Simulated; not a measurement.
# Ga2Na2P4K4, a composed functional: a self-consistent calculation at fixed positions

Program: an electronic-structure code (development build), plane waves with its own PAW datasets. The cell is disordered. It was generated, and needn't be a real material.

## Input

Lengths are in Å, energies in eV and positions fractional. Keys for the starting density, mixing and convergence are left out.

```yaml
crystal:
  lattice:
    - [7.889389, 0.326687, -1.443756]
    - [0.238394, 6.077322, 0.694314]
    - [-0.786025, -1.444212, 6.871641]
  atoms:
    - { symbol: Ga, position: [0.911966, 0.362491, 0.303356] }
    - { symbol: Ga, position: [0.997224, 0.075499, 0.568397] }
    - { symbol: Na, position: [0.203869, 0.686476, 0.743191] }
    - { symbol: Na, position: [0.678754, 0.548317, 0.945431] }
    - { symbol: P, position: [0.117952, 0.384776, 0.083778] }
    - { symbol: P, position: [0.929614, 0.429965, 0.747894] }
    - { symbol: P, position: [0.295046, 0.174085, 0.791461] }
    - { symbol: P, position: [0.400652, 0.509986, 0.093433] }
    - { symbol: K, position: [0.201466, 0.837463, 0.294227] }
    - { symbol: K, position: [0.462907, 0.313284, 0.492336] }
    - { symbol: K, position: [0.835474, 0.031593, 0.91003] }
    - { symbol: K, position: [0.670884, 0.7869, 0.405451] }
kpoints:
  mp_grid: { grid: [3, 3, 3], shift: [0.0, 0.0, 0.5] }
magnetization:
  spin_polarized: false
scf:
  occupations: { method: fermi_dirac, width: 0.1497 }
  lower_state_search: "off"
hamiltonian:
  pseudopotentials: { kind: paw }
  xc: { exchange: r2scan, correlation: pbe }
basis:
  ecutwfc: 500
```

## Result

- Free energy: -19763.0252 eV per cell, -1646.9188 eV per atom (its zero depends on the PAW datasets)
- Energy extrapolated to zero smearing: -19762.8500 eV per cell
- Valence electrons: 100
- k-points at the start of the run: 14
- Spin: not polarised

Electrons near each atom are the smooth valence density's integral over a sphere (radii in Å: Ga 1.40, Na 1.40, P 1.39, K 1.40). The spheres may overlap, only waves up to 11 Å⁻¹ are summed, and the values aren't ionic charges.

| Atom | Electrons |
|---|---|
| Ga 1 | 11.84 |
| Ga 2 | 12.05 |
| Na 3 | 8.30 |
| Na 4 | 8.33 |
| P 5 | 4.40 |
| P 6 | 4.42 |
| P 7 | 4.21 |
| P 8 | 4.38 |
| K 9 | 7.90 |
| K 10 | 7.89 |
| K 11 | 7.89 |
| K 12 | 7.89 |

Long-wave Fourier components of the smooth valence density, as its integral over the cell times exp(-iG·r), in electrons:

| h k l | d, Å | Re | Im |
|---|---|---|---|
| 1 0 0 | 7.672 | 18.6 | 2.63 |
| 0 0 1 | 6.733 | -8.90 | 0.62 |
| 0 1 0 | 6.090 | -6.82 | -6.82 |
| 1 0 -1 | 5.990 | -9.00 | 1.61 |
| 1 1 0 | 4.845 | 15.1 | -11.8 |
| 0 1 -1 | 4.717 | -11.3 | -1.79 |
| 1 -1 0 | 4.698 | 4.95 | 6.86 |
| 1 1 -1 | 4.499 | 8.56 | -4.97 |
| 1 0 1 | 4.462 | -1.62 | 4.74 |
| 0 1 1 | 4.339 | -12.5 | 11.1 |
| 1 -1 -1 | 4.074 | -3.86 | -6.95 |
| 2 0 -1 | 3.845 | -20.0 | 2.69 |
| 2 0 0 | 3.836 | -0.90 | 3.22 |
| 1 -1 1 | 3.665 | -2.21 | 7.62 |

This state isn't known to be the ground state.
